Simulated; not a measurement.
# Sc3SnB, HSE06: a self-consistent calculation at fixed positions

Program: an electronic-structure code (development build), plane waves with its own PAW datasets. The cell is strained, with displaced atoms. It was generated, and needn't be a real material.

## Input

Lengths are in Å, energies in eV and positions fractional. Keys for the starting density, mixing and convergence are left out.

```yaml
crystal:
  lattice:
    - [4.756725, 0.047053, 0.033041]
    - [0.047053, 4.500808, 0.027402]
    - [0.033041, 0.027402, 4.86281]
  atoms:
    - { symbol: Sc, position: [0.01134, 0.477389, 0.520958] }
    - { symbol: Sc, position: [0.575949, 0.919707, 0.495057] }
    - { symbol: Sc, position: [0.521939, 0.559875, 0.953846] }
    - { symbol: Sn, position: [0.062815, 0.016163, 0.974609] }
    - { symbol: B, position: [0.488359, 0.509638, 0.54308] }
kpoints:
  mp_grid: { grid: [2, 2, 2], shift: [0, 0, 0] }
magnetization:
  spin_polarized: false
scf:
  occupations: { method: fermi_dirac }
hamiltonian:
  pseudopotentials: { kind: paw }
  xc: hse06
basis:
  ecutwfc: 420
```

## Result

The hybrid ran on the mesh above. Its free energy and density were then corrected to a 4×4×4 mesh, by adding the change that a PBE run showed between the two meshes.

- Free energy: -12592.9554 eV per cell, -2518.5911 eV per atom (its zero depends on the PAW datasets)
- Valence electrons: 50
- k-points at the start of the run: 8
- Spin: not polarised

Electrons near each atom are the smooth valence density's integral over a sphere (radii in Å: Sc 1.40, Sn 1.40, B 1.15). The spheres may overlap, only waves up to 11 Å⁻¹ are summed, and the values aren't ionic charges.

| Atom | Electrons |
|---|---|
| Sc 1 | 9.51 |
| Sc 2 | 9.84 |
| Sc 3 | 9.69 |
| Sn 4 | 12.29 |
| B 5 | 3.19 |

Long-wave Fourier components of the smooth valence density, as its integral over the cell times exp(-iG·r), in electrons:

| h k l | d, Å | Re | Im |
|---|---|---|---|
| 0 0 1 | 4.862 | -0.18 | 5.81 |
| 1 0 0 | 4.756 | 0.25 | 0.03 |
| 0 1 0 | 4.500 | -0.27 | 4.98 |
| 1 0 1 | 3.423 | 3.37 | -5.21 |
| 1 0 -1 | 3.377 | 2.41 | -5.03 |
| 0 1 1 | 3.322 | 4.81 | -3.01 |
| 1 1 0 | 3.302 | 2.04 | -8.29 |
| 0 1 -1 | 3.284 | 5.47 | 0.98 |
| 1 -1 0 | 3.236 | 6.40 | 6.29 |
| 1 1 1 | 2.755 | 23.1 | -3.40 |
| 1 1 -1 | 2.709 | 19.9 | -7.83 |
| 1 -1 1 | 2.695 | 19.6 | -4.49 |
| 1 -1 -1 | 2.693 | 19.8 | -9.39 |
| 0 0 2 | 2.431 | 21.4 | 3.13 |

This state isn't known to be the ground state.
